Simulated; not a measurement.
# NaBeH3, a composed functional: a self-consistent calculation at fixed positions

Program: an electronic-structure code (development build), plane waves with its own PAW datasets. The cell is strained, with displaced atoms. It was generated, and needn't be a real material.

## Input

Lengths are in Å, energies in eV and positions fractional. Keys for the starting density, mixing and convergence are left out.

```yaml
crystal:
  lattice:
    - [3.341151, 0.060299, -0.003106]
    - [0.060299, 3.225733, -0.018866]
    - [-0.003106, -0.018866, 3.352141]
  atoms:
    - { symbol: Na, position: [0.507684, 0.490272, 0.496961] }
    - { symbol: Be, position: [0.00659, 0.999875, 0.002118] }
    - { symbol: H, position: [0.002291, 0.996267, 0.497704] }
    - { symbol: H, position: [0.497471, 0.997304, 0.978441] }
    - { symbol: H, position: [0.988272, 0.492762, 0.009897] }
kpoints:
  mp_grid: { grid: [5, 6, 5], shift: [0.5, 0.0, 0.0] }
magnetization:
  spin_polarized: false
scf:
  occupations: { method: fermi_dirac }
  lower_state_search: "off"
hamiltonian:
  pseudopotentials: { kind: paw }
  xc: { exchange: { slater: 0.12, rpbe: 0.88 }, correlation: lda }
basis:
  ecutwfc: 420
```

## Result

- Free energy: -1642.0325 eV per cell, -328.4065 eV per atom (its zero depends on the PAW datasets)
- Energy extrapolated to zero smearing: -1642.0325 eV per cell
- Valence electrons: 14
- k-points at the start of the run: 76
- Spin: not polarised

Electrons near each atom are the smooth valence density's integral over a sphere (radii in Å: Na 1.40, Be 1.31, H 0.66). The spheres may overlap, only waves up to 11 Å⁻¹ are summed, and the values aren't ionic charges.

| Atom | Electrons |
|---|---|
| Na 1 | 8.41 |
| Be 2 | 2.13 |
| H 3 | 0.74 |
| H 4 | 0.74 |
| H 5 | 0.76 |

Long-wave Fourier components of the smooth valence density, as its integral over the cell times exp(-iG·r), in electrons:

| h k l | d, Å | Re | Im |
|---|---|---|---|
| 0 0 1 | 3.352 | -5.43 | -0.10 |
| 1 0 0 | 3.339 | -5.42 | 0.34 |
| 0 1 0 | 3.224 | -5.39 | -0.43 |
| 1 0 -1 | 2.368 | 5.48 | -0.23 |
| 1 0 1 | 2.364 | 5.50 | -0.29 |
| 1 1 0 | 2.363 | 5.49 | -0.05 |
| 0 1 -1 | 2.337 | 5.43 | 0.10 |
| 0 1 1 | 2.311 | 5.37 | 0.53 |
| 1 -1 0 | 2.278 | 5.31 | -0.69 |
| 1 1 -1 | 1.940 | -6.70 | -0.02 |
| 1 1 1 | 1.923 | -6.65 | -0.31 |
| 1 -1 1 | 1.890 | -6.52 | 0.42 |
| 1 -1 -1 | 1.878 | -6.46 | 0.70 |
| 0 0 2 | 1.676 | 5.68 | 0.24 |

This state isn't known to be the ground state.
